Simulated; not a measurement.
# Nb6Ga6C2, r2SCAN: a self-consistent calculation at fixed positions

Program: an electronic-structure code (development build), plane waves with its own PAW datasets. The cell is a known structure type with other elements put in, at an estimated volume. It was generated, and needn't be a real material.

## Input

Lengths are in Å, energies in eV and positions fractional. Keys for the starting density, mixing and convergence are left out.

```yaml
crystal:
  lattice:
    - [3.711071, 0.0, 0.0]
    - [1.855536, -16.31771, 0.0]
    - [0.0, 0.0, -3.556249]
  atoms:
    - { symbol: Nb, position: [0.21243, 0.57514, 0.75] }
    - { symbol: Nb, position: [0.78757, 0.42486, 0.25] }
    - { symbol: Ga, position: [0.9844, 0.0312, 0.75] }
    - { symbol: Ga, position: [0.0156, 0.9688, 0.25] }
    - { symbol: Nb, position: [0.63817, 0.72366, 0.25] }
    - { symbol: Nb, position: [0.36183, 0.27634, 0.75] }
    - { symbol: Nb, position: [0.5469, 0.9062, 0.75] }
    - { symbol: Nb, position: [0.4531, 0.0938, 0.25] }
    - { symbol: Ga, position: [0.9209, 0.1582, 0.75] }
    - { symbol: Ga, position: [0.0791, 0.8418, 0.25] }
    - { symbol: Ga, position: [0.1129, 0.7742, 0.75] }
    - { symbol: Ga, position: [0.8871, 0.2258, 0.25] }
    - { symbol: C, position: [0.7122, 0.5756, 0.25] }
    - { symbol: C, position: [0.2878, 0.4244, 0.75] }
kpoints:
  mp_grid: { grid: [5, 2, 5], shift: [0.5, 0.0, 0.0] }
magnetization:
  spin_polarized: false
scf:
  occupations: { method: fermi_dirac }
  lower_state_search: "off"
hamiltonian:
  pseudopotentials: { kind: paw }
  xc: r2scan
basis:
  ecutwfc: 500
```

## Result

- Free energy: -50620.8942 eV per cell, -3615.7782 eV per atom (its zero depends on the PAW datasets)
- Energy extrapolated to zero smearing: -50620.7946 eV per cell
- Valence electrons: 164
- k-points at the start of the run: 18
- Spin: not polarised

Electrons near each atom are the smooth valence density's integral over a sphere (radii in Å: Nb 1.40, Ga 1.40, C 1.06). The spheres may overlap, only waves up to 11 Å⁻¹ are summed, and the values aren't ionic charges.

| Atom | Electrons |
|---|---|
| Nb 1 | 10.85 |
| Nb 2 | 10.85 |
| Ga 3 | 13.56 |
| Ga 4 | 13.56 |
| Nb 5 | 11.26 |
| Nb 6 | 11.26 |
| Nb 7 | 11.36 |
| Nb 8 | 11.36 |
| Ga 9 | 13.47 |
| Ga 10 | 13.47 |
| Ga 11 | 13.08 |
| Ga 12 | 13.08 |
| C 13 | 3.48 |
| C 14 | 3.48 |

Long-wave Fourier components of the smooth valence density, as its integral over the cell times exp(-iG·r), in electrons:

| h k l | d, Å | Re | Im |
|---|---|---|---|
| 0 1 0 | 16.318 | 30.3 | 0.00 |
| 0 2 0 | 8.159 | -5.90 | 0.00 |
| 0 3 0 | 5.439 | -12.0 | 0.00 |
| 0 4 0 | 4.079 | 12.1 | 0.00 |
| 1 0 0 | 3.687 | 29.0 | 0.00 |
| 1 1 0 | 3.687 | 29.0 | 0.00 |
| 1 -1 0 | 3.512 | 6.96 | 0.00 |
| 1 2 0 | 3.512 | 6.96 | 0.00 |
| 0 1 1 | 3.475 | 3.01 | 0.00 |
| 0 1 -1 | 3.475 | -3.01 | 0.00 |
| 0 5 0 | 3.264 | 17.3 | 0.00 |
| 0 2 1 | 3.260 | 8.24 | 0.00 |
| 0 2 -1 | 3.260 | -8.24 | 0.00 |
| 1 -2 0 | 3.226 | -3.23 | 0.00 |

This state isn't known to be the ground state.
